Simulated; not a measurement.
# Ge2Ru2Yb, PBE: a self-consistent calculation at fixed positions

Program: an electronic-structure code (development build), plane waves with its own PAW datasets. The cell is strained, with displaced atoms. It was generated, and needn't be a real material.

## Input

Lengths are in Å, energies in eV and positions fractional. Keys for the starting density, mixing and convergence are left out.

```yaml
crystal:
  lattice:
    - [0.053155, 4.122141, 0.007698]
    - [4.210711, 0.053155, -0.139753]
    - [2.294247, 2.078708, -4.958447]
  atoms:
    - { symbol: Ge, position: [0.396778, 0.40333, 0.251987] }
    - { symbol: Ge, position: [0.653001, 0.625313, 0.714396] }
    - { symbol: Ru, position: [0.695651, 0.279991, 0.531038] }
    - { symbol: Ru, position: [0.174646, 0.78687, 0.524859] }
    - { symbol: Yb, position: [0.03082, 0.990313, 0.012839] }
kpoints:
  mp_grid: { grid: [5, 5, 4], shift: [0.5, 0.0, 0.0] }
magnetization:
  spin_polarized: false
scf:
  occupations: { method: fermi_dirac }
  lower_state_search: "off"
hamiltonian:
  pseudopotentials: { kind: paw }
  xc: pbe
basis:
  ecutwfc: 420
```

## Result

- Free energy: -34142.2344 eV per cell, -6828.4469 eV per atom (its zero depends on the PAW datasets)
- Energy extrapolated to zero smearing: -34142.1417 eV per cell
- Valence electrons: 84
- k-points at the start of the run: 51
- Spin: not polarised

Electrons near each atom are the smooth valence density's integral over a sphere (radii in Å: Ge 1.40, Ru 1.40, Yb 1.40). The spheres may overlap, only waves up to 11 Å⁻¹ are summed, and the values aren't ionic charges.

| Atom | Electrons |
|---|---|
| Ge 1 | 13.47 |
| Ge 2 | 14.46 |
| Ru 3 | 15.67 |
| Ru 4 | 15.74 |
| Yb 5 | 22.07 |

Long-wave Fourier components of the smooth valence density, as its integral over the cell times exp(-iG·r), in electrons:

| h k l | d, Å | Re | Im |
|---|---|---|---|
| 0 0 1 | 4.884 | -8.47 | 2.68 |
| 0 1 1 | 3.957 | 6.70 | -0.53 |
| 1 0 0 | 3.804 | 4.70 | -0.65 |
| 1 0 1 | 3.790 | 2.10 | -4.80 |
| 0 1 0 | 3.771 | 2.33 | 2.55 |
| 1 1 1 | 2.981 | 15.5 | -6.60 |
| 1 -1 0 | 2.905 | 19.2 | -16.3 |
| 0 1 2 | 2.661 | 30.9 | 0.60 |
| 1 1 2 | 2.595 | 25.4 | -6.67 |
| 1 0 -1 | 2.561 | 27.5 | -5.74 |
| 1 -1 -1 | 2.553 | 22.1 | 9.84 |
| 1 0 2 | 2.549 | 30.2 | -4.22 |
| 1 1 0 | 2.497 | 31.1 | 0.93 |
| 0 1 -1 | 2.495 | 26.0 | -0.36 |

This state isn't known to be the ground state.
